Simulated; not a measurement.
# H4Te8, PBE: a self-consistent calculation at fixed positions

Program: an electronic-structure code (development build), plane waves with its own PAW datasets. The cell is a known structure type with other elements put in, then strained and with its atoms displaced. It was generated, and needn't be a real material.

## Input

Lengths are in Å, energies in eV and positions fractional. Keys for the starting density, mixing and convergence are left out.

```yaml
crystal:
  lattice:
    - [5.994978, -0.072298, -0.076519]
    - [-0.040235, 3.445081, 0.050826]
    - [-0.171383, 0.204553, 13.595806]
  atoms:
    - { symbol: H, position: [0.48882, 0.000467, 0.973497] }
    - { symbol: H, position: [0.43352, 0.546955, 0.494642] }
    - { symbol: H, position: [0.932057, 0.485589, 0.999659] }
    - { symbol: H, position: [0.102263, 0.942825, 0.506076] }
    - { symbol: Te, position: [0.325011, 0.525783, 0.107453] }
    - { symbol: Te, position: [0.711297, 0.945536, 0.591297] }
    - { symbol: Te, position: [0.350474, 0.970965, 0.339753] }
    - { symbol: Te, position: [0.605902, 0.461391, 0.862341] }
    - { symbol: Te, position: [0.852726, 0.469425, 0.400632] }
    - { symbol: Te, position: [0.192753, 0.966327, 0.884277] }
    - { symbol: Te, position: [0.775316, 0.985878, 0.129548] }
    - { symbol: Te, position: [0.206901, 0.470487, 0.646486] }
kpoints:
  mp_grid: { grid: [3, 5, 2], shift: [0.0, 0.0, 0.0] }
magnetization:
  spin_polarized: false
scf:
  occupations: { method: fermi_dirac }
  lower_state_search: "off"
hamiltonian:
  pseudopotentials: { kind: paw }
  xc: pbe
basis:
  ecutwfc: 420
```

## Result

- Free energy: -55893.7587 eV per cell, -4657.8132 eV per atom (its zero depends on the PAW datasets)
- Energy extrapolated to zero smearing: -55893.6132 eV per cell
- Valence electrons: 132
- k-points at the start of the run: 16
- Spin: not polarised

Electrons near each atom are the smooth valence density's integral over a sphere (radii in Å: H 0.66, Te 1.40). The spheres may overlap, only waves up to 11 Å⁻¹ are summed, and the values aren't ionic charges.

| Atom | Electrons |
|---|---|
| H 1 | 0.52 |
| H 2 | 0.47 |
| H 3 | 0.48 |
| H 4 | 0.47 |
| Te 5 | 13.86 |
| Te 6 | 13.84 |
| Te 7 | 13.82 |
| Te 8 | 13.92 |
| Te 9 | 13.84 |
| Te 10 | 13.92 |
| Te 11 | 13.85 |
| Te 12 | 13.83 |

Long-wave Fourier components of the smooth valence density, as its integral over the cell times exp(-iG·r), in electrons:

| h k l | d, Å | Re | Im |
|---|---|---|---|
| 0 0 1 | 13.588 | 1.09 | -0.11 |
| 0 0 2 | 6.794 | 5.71 | 0.06 |
| 1 0 0 | 5.992 | -9.63 | -3.63 |
| 1 0 -1 | 5.534 | -12.8 | -9.26 |
| 1 0 1 | 5.433 | -3.72 | -8.54 |
| 1 0 -2 | 4.551 | -0.50 | 11.4 |
| 0 0 3 | 4.529 | -3.26 | 1.40 |
| 1 0 2 | 4.440 | 8.32 | 7.01 |
| 1 0 -3 | 3.657 | 0.22 | -11.9 |
| 1 0 3 | 3.571 | 7.65 | -21.8 |
| 0 1 0 | 3.443 | -0.26 | 4.13 |
| 0 0 4 | 3.397 | -66.9 | -7.83 |
| 0 1 1 | 3.361 | 3.13 | -7.01 |
| 0 1 -1 | 3.315 | -1.31 | 7.45 |

This state isn't known to be the ground state.
